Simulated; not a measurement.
# Mn2V4O8, a composed functional: a self-consistent calculation at fixed positions

Program: an electronic-structure code (development build), plane waves with its own PAW datasets. The cell is a known structure type with other elements put in, at an estimated volume. It was generated, and needn't be a real material.

## Input

Lengths are in Å, energies in eV and positions fractional. Keys for the starting density, mixing and convergence are left out.

```yaml
crystal:
  lattice:
    - [2.88443048, 0.0, 0.0]
    - [1.44221473, -4.80015009, 0.0]
    - [0.0, 0.0, -9.7917441]
  atoms:
    - { symbol: Mn, position: [0.109, 0.782, 0.75] }
    - { symbol: Mn, position: [0.891, 0.218, 0.25] }
    - { symbol: V, position: [0.367, 0.266, 0.9293] }
    - { symbol: V, position: [0.633, 0.734, 0.4293] }
    - { symbol: V, position: [0.633, 0.734, 0.0707] }
    - { symbol: V, position: [0.367, 0.266, 0.5707] }
    - { symbol: O, position: [0.0, 0.0, 0.0] }
    - { symbol: O, position: [0.0, 0.0, 0.5] }
    - { symbol: O, position: [0.4629, 0.0742, 0.75] }
    - { symbol: O, position: [0.5371, 0.9258, 0.25] }
    - { symbol: O, position: [0.2676, 0.4648, 0.3866] }
    - { symbol: O, position: [0.7324, 0.5352, 0.8866] }
    - { symbol: O, position: [0.7324, 0.5352, 0.6134] }
    - { symbol: O, position: [0.2676, 0.4648, 0.1134] }
kpoints:
  mp_grid: { grid: [6, 4, 2], shift: [0.0, 0.5, 0.0] }
magnetization:
  spin_polarized: false
scf:
  occupations: { method: fermi_dirac }
  lower_state_search: "off"
hamiltonian:
  pseudopotentials: { kind: paw }
  xc:
    exchange: { pbe: { weight: 1.0, kappa: 0.727, mu: 0.2596 } }
    correlation: pbesol
basis:
  ecutwfc: 420
```

## Result

- Free energy: -24112.3170 eV per cell, -1722.3084 eV per atom (its zero depends on the PAW datasets)
- Energy extrapolated to zero smearing: -24111.8795 eV per cell
- Valence electrons: 130
- k-points at the start of the run: 24
- Spin: not polarised

Electrons near each atom are the smooth valence density's integral over a sphere (radii in Å: Mn 1.40, V 1.40, O 0.95). The spheres may overlap, only waves up to 11 Å⁻¹ are summed, and the values aren't ionic charges.

| Atom | Electrons |
|---|---|
| Mn 1 | 14.46 |
| Mn 2 | 14.46 |
| V 3 | 12.93 |
| V 4 | 12.93 |
| V 5 | 12.93 |
| V 6 | 12.93 |
| O 7 | 5.75 |
| O 8 | 5.75 |
| O 9 | 5.75 |
| O 10 | 5.75 |
| O 11 | 5.74 |
| O 12 | 5.74 |
| O 13 | 5.74 |
| O 14 | 5.74 |

Long-wave Fourier components of the smooth valence density, as its integral over the cell times exp(-iG·r), in electrons:

| h k l | d, Å | Re | Im |
|---|---|---|---|
| 0 0 2 | 4.896 | 4.40 | 0.00 |
| 0 1 0 | 4.800 | 0.21 | 0.00 |
| 0 1 1 | 4.310 | -4.99 | 0.00 |
| 0 1 -1 | 4.310 | 4.99 | 0.00 |
| 0 1 2 | 3.428 | -8.45 | 0.00 |
| 0 1 -2 | 3.428 | -8.45 | 0.00 |
| 1 0 0 | 2.762 | -7.21 | 0.00 |
| 1 1 0 | 2.762 | -7.21 | 0.00 |
| 0 1 3 | 2.699 | 41.8 | 0.00 |
| 0 1 -3 | 2.699 | -41.8 | 0.00 |
| 1 0 1 | 2.659 | 13.1 | 0.00 |
| 1 0 -1 | 2.659 | -13.1 | 0.00 |
| 1 1 1 | 2.659 | -13.1 | 0.00 |
| 1 1 -1 | 2.659 | 13.1 | 0.00 |

This state isn't known to be the ground state.
